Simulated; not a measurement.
# BeN2, r2SCAN: a self-consistent calculation at fixed positions

Program: an electronic-structure code (development build), plane waves with its own PAW datasets. The cell is a known structure type with other elements put in, at an estimated volume. It was generated, and needn't be a real material.

## Input

Lengths are in Å, energies in eV and positions fractional. Keys for the starting density, mixing and convergence are left out.

```yaml
crystal:
  lattice:
    - [0.0, 2.154003, 2.154003]
    - [2.154003, 0.0, 2.154003]
    - [2.154003, 2.154003, 0.0]
  atoms:
    - { symbol: Be, position: [0.0, 0.0, 0.0] }
    - { symbol: "N", position: [0.25, 0.25, 0.25] }
    - { symbol: "N", position: [0.75, 0.75, 0.75] }
kpoints:
  mp_grid: { grid: [7, 7, 7], shift: [0.0, 0.0, 0.0] }
magnetization:
  spin_polarized: false
scf:
  occupations: { method: fermi_dirac }
  lower_state_search: "off"
hamiltonian:
  pseudopotentials: { kind: paw }
  xc: r2scan
basis:
  ecutwfc: 500
```

## Result

- Free energy: -858.5020 eV per cell, -286.1673 eV per atom (its zero depends on the PAW datasets)
- Energy extrapolated to zero smearing: -858.4879 eV per cell
- Valence electrons: 12
- k-points at the start of the run: 20
- Spin: not polarised

Electrons near each atom are the smooth valence density's integral over a sphere (radii in Å: Be 1.31, N 1.02). The spheres may overlap, only waves up to 11 Å⁻¹ are summed, and the values aren't ionic charges.

| Atom | Electrons |
|---|---|
| Be 1 | 3.67 |
| N 2 | 4.70 |
| N 3 | 4.70 |

Long-wave Fourier components of the smooth valence density, as its integral over the cell times exp(-iG·r), in electrons:

| h k l | d, Å | Re | Im |
|---|---|---|---|
| 0 0 1 | 2.487 | 0.30 | 0.00 |
| 0 1 0 | 2.487 | 0.30 | 0.00 |
| 1 0 0 | 2.487 | 0.30 | 0.00 |
| 1 1 1 | 2.487 | 0.30 | 0.00 |
| 0 1 1 | 2.154 | -4.41 | 0.00 |
| 1 0 1 | 2.154 | -4.41 | 0.00 |
| 1 1 0 | 2.154 | -4.41 | 0.00 |
| 1 2 1 | 1.523 | 2.08 | 0.00 |
| 2 1 1 | 1.523 | 2.08 | 0.00 |
| 0 1 -1 | 1.523 | 2.08 | 0.00 |
| 1 0 -1 | 1.523 | 2.08 | 0.00 |
| 1 1 2 | 1.523 | 2.08 | 0.00 |
| 1 -1 0 | 1.523 | 2.08 | 0.00 |
| 0 1 2 | 1.299 | -0.10 | 0.00 |

This state isn't known to be the ground state.
